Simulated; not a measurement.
# GdAs, PBE: a self-consistent calculation at fixed positions

Program: an electronic-structure code (development build), plane waves with its own PAW datasets. The cell matches entry 9008637 of the Crystallography Open Database, at 0.999 times its volume per atom.

## Input

Lengths are in Å, energies in eV and positions fractional. Keys for the starting density, mixing and convergence are left out.

```yaml
crystal:
  lattice:
    - [0.0, 2.925875, 2.925875]
    - [2.925875, 0.0, 2.925875]
    - [2.925875, 2.925875, 0.0]
  atoms:
    - { symbol: Gd, position: [0.0, 0.0, 0.0] }
    - { symbol: As, position: [0.5, 0.5, 0.5] }
kpoints:
  mp_grid: { grid: [5, 5, 5], shift: [0.0, 0.0, 0.0] }
magnetization:
  spin_polarized: false
scf:
  occupations: { method: fermi_dirac }
  lower_state_search: "off"
hamiltonian:
  pseudopotentials: { kind: paw }
  xc: pbe
basis:
  ecutwfc: 420
```

## Result

- Free energy: -14184.1401 eV per cell, -7092.0701 eV per atom (its zero depends on the PAW datasets)
- Energy extrapolated to zero smearing: -14183.7210 eV per cell
- Valence electrons: 33
- k-points at the start of the run: 10
- Spin: not polarised

Electrons near each atom are the smooth valence density's integral over a sphere (radii in Å: Gd 1.40, As 1.40). The spheres may overlap, only waves up to 11 Å⁻¹ are summed, and the values aren't ionic charges.

| Atom | Electrons |
|---|---|
| Gd 1 | 15.85 |
| As 2 | 14.19 |

Long-wave Fourier components of the smooth valence density, as its integral over the cell times exp(-iG·r), in electrons:

| h k l | d, Å | Re | Im |
|---|---|---|---|
| 0 1 0 | 3.378 | 0.64 | 0.00 |
| 1 0 0 | 3.378 | 0.64 | 0.00 |
| 1 1 1 | 3.378 | 0.64 | 0.00 |
| 0 0 1 | 3.378 | 0.64 | 0.00 |
| 0 1 1 | 2.926 | 20.2 | 0.00 |
| 1 0 1 | 2.926 | 20.2 | 0.00 |
| 1 1 0 | 2.926 | 20.2 | 0.00 |
| 0 1 -1 | 2.069 | 14.3 | 0.00 |
| 1 0 -1 | 2.069 | 14.3 | 0.00 |
| 1 1 2 | 2.069 | 14.3 | 0.00 |
| 1 2 1 | 2.069 | 14.3 | 0.00 |
| 1 -1 0 | 2.069 | 14.3 | 0.00 |
| 2 1 1 | 2.069 | 14.3 | 0.00 |
| 0 2 1 | 1.764 | -0.85 | 0.00 |

This state isn't known to be the ground state.
